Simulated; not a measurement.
# Lu2K4, a composed functional: a self-consistent calculation at fixed positions

Program: an electronic-structure code (development build), plane waves with its own PAW datasets. The cell is a known structure type with other elements put in, at an estimated volume, with no exact symmetry. It was generated, and needn't be a real material.

## Input

Lengths are in Å, energies in eV and positions fractional. Keys for the starting density, mixing and convergence are left out.

```yaml
crystal:
  lattice:
    - [-0.03107011, 4.6512834, 4.66647886]
    - [4.65124566, -0.02125061, 4.65665836]
    - [4.58671932, 4.57693755, 0.04327573]
  atoms:
    - { symbol: Lu, position: [0.014308, 0.02166, 0.981854] }
    - { symbol: Lu, position: [0.239893, 0.244589, 0.244577] }
    - { symbol: K, position: [0.650371, 0.630347, 0.605075] }
    - { symbol: K, position: [0.131736, 0.59678, 0.647297] }
    - { symbol: K, position: [0.615646, 0.631223, 0.125605] }
    - { symbol: K, position: [0.626481, 0.122939, 0.62436] }
kpoints:
  mp_grid: { grid: [4, 4, 4], shift: [0.0, 0.0, 0.0] }
magnetization:
  spin_polarized: false
scf:
  occupations: { method: tetrahedron }
  lower_state_search: "off"
hamiltonian:
  pseudopotentials: { kind: paw }
  xc:
    exchange: { pbe: { weight: 1.0, kappa: 0.888, mu: 0.2157 } }
    correlation: lyp
basis:
  ecutwfc: 420
```

## Result

- Free energy: -35586.0915 eV per cell, -5931.0152 eV per atom (its zero depends on the PAW datasets)
- Valence electrons: 86
- k-points at the start of the run: 36
- Spin: not polarised

Electrons near each atom are the smooth valence density's integral over a sphere (radii in Å: Lu 1.40, K 1.40). The spheres may overlap, only waves up to 11 Å⁻¹ are summed, and the values aren't ionic charges.

| Atom | Electrons |
|---|---|
| Lu 1 | 22.74 |
| Lu 2 | 22.74 |
| K 3 | 7.95 |
| K 4 | 7.95 |
| K 5 | 7.95 |
| K 6 | 7.96 |

Long-wave Fourier components of the smooth valence density, as its integral over the cell times exp(-iG·r), in electrons:

| h k l | d, Å | Re | Im |
|---|---|---|---|
| 1 0 0 | 5.394 | 13.3 | -13.3 |
| 0 1 0 | 5.379 | 11.8 | -15.1 |
| 1 1 1 | 5.346 | 9.03 | 8.54 |
| 0 0 1 | 5.280 | 12.3 | -9.16 |
| 1 1 0 | 4.640 | -2.48 | -6.64 |
| 0 1 1 | 4.634 | 1.06 | -1.86 |
| 1 0 1 | 4.624 | 0.67 | -1.65 |
| 1 -1 0 | 3.307 | 35.9 | 2.50 |
| 2 1 1 | 3.294 | 35.2 | 1.73 |
| 1 2 1 | 3.291 | 34.9 | -0.23 |
| 1 0 -1 | 3.267 | 35.1 | -5.48 |
| 0 1 -1 | 3.256 | 34.7 | -3.49 |
| 1 1 2 | 3.240 | 35.2 | 1.93 |
| 0 2 1 | 2.813 | 19.9 | 21.7 |

This state isn't known to be the ground state.
